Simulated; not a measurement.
# Zr4Si8, revPBE: a self-consistent calculation at fixed positions

Program: an electronic-structure code (development build), plane waves with its own PAW datasets. The cell is a known structure type with other elements put in, at an estimated volume. It was generated, and needn't be a real material.

## Input

Lengths are in Å, energies in eV and positions fractional. Keys for the starting density, mixing and convergence are left out.

```yaml
crystal:
  lattice:
    - [6.34394, 0.0, 0.0]
    - [0.0, 3.429824, 0.0]
    - [0.0, 0.0, 8.540182]
  atoms:
    - { symbol: Zr, position: [0.28038, 0.25, 0.16277] }
    - { symbol: Zr, position: [0.21962, 0.75, 0.66277] }
    - { symbol: Zr, position: [0.78038, 0.25, 0.33723] }
    - { symbol: Zr, position: [0.71962, 0.75, 0.83723] }
    - { symbol: Si, position: [0.9049, 0.25, 0.6446] }
    - { symbol: Si, position: [0.5951, 0.75, 0.1446] }
    - { symbol: Si, position: [0.4049, 0.25, 0.8554] }
    - { symbol: Si, position: [0.0951, 0.75, 0.3554] }
    - { symbol: Si, position: [0.8908, 0.25, 0.0396] }
    - { symbol: Si, position: [0.6092, 0.75, 0.5396] }
    - { symbol: Si, position: [0.3908, 0.25, 0.4604] }
    - { symbol: Si, position: [0.1092, 0.75, 0.9604] }
kpoints:
  mp_grid: { grid: [3, 5, 2], shift: [0.0, 0.0, 0.5] }
magnetization:
  spin_polarized: false
scf:
  occupations: { method: fermi_dirac, width: 0.0666 }
  lower_state_search: "off"
hamiltonian:
  pseudopotentials: { kind: paw }
  xc: revpbe
basis:
  ecutwfc: 420
```

## Result

- Free energy: -21860.6970 eV per cell, -1821.7247 eV per atom (its zero depends on the PAW datasets)
- Energy extrapolated to zero smearing: -21860.6612 eV per cell
- Valence electrons: 80
- k-points at the start of the run: 6
- Spin: not polarised

Electrons near each atom are the smooth valence density's integral over a sphere (radii in Å: Zr 1.40, Si 1.40). The spheres may overlap, only waves up to 11 Å⁻¹ are summed, and the values aren't ionic charges.

| Atom | Electrons |
|---|---|
| Zr 1 | 10.50 |
| Zr 2 | 10.50 |
| Zr 3 | 10.50 |
| Zr 4 | 10.50 |
| Si 5 | 3.56 |
| Si 6 | 3.56 |
| Si 7 | 3.56 |
| Si 8 | 3.56 |
| Si 9 | 3.86 |
| Si 10 | 3.86 |
| Si 11 | 3.86 |
| Si 12 | 3.86 |

Long-wave Fourier components of the smooth valence density, as its integral over the cell times exp(-iG·r), in electrons:

| h k l | d, Å | Re | Im |
|---|---|---|---|
| 1 0 1 | 5.093 | -1.01 | 0.00 |
| 1 0 -1 | 5.093 | -1.01 | 0.00 |
| 0 0 2 | 4.270 | -9.81 | 0.00 |
| 1 0 2 | 3.542 | -19.5 | 0.00 |
| 1 0 -2 | 3.542 | 19.5 | 0.00 |
| 0 1 1 | 3.183 | -19.0 | 0.00 |
| 0 1 -1 | 3.183 | 19.0 | 0.00 |
| 2 0 0 | 3.172 | -20.8 | 0.00 |
| 2 0 1 | 2.974 | 5.36 | 0.00 |
| 2 0 -1 | 2.974 | -5.36 | 0.00 |
| 1 1 1 | 2.845 | -10.4 | 0.00 |
| 1 1 -1 | 2.845 | -10.4 | 0.00 |
| 1 -1 1 | 2.845 | 10.4 | 0.00 |
| 1 -1 -1 | 2.845 | 10.4 | 0.00 |

This state isn't known to be the ground state.
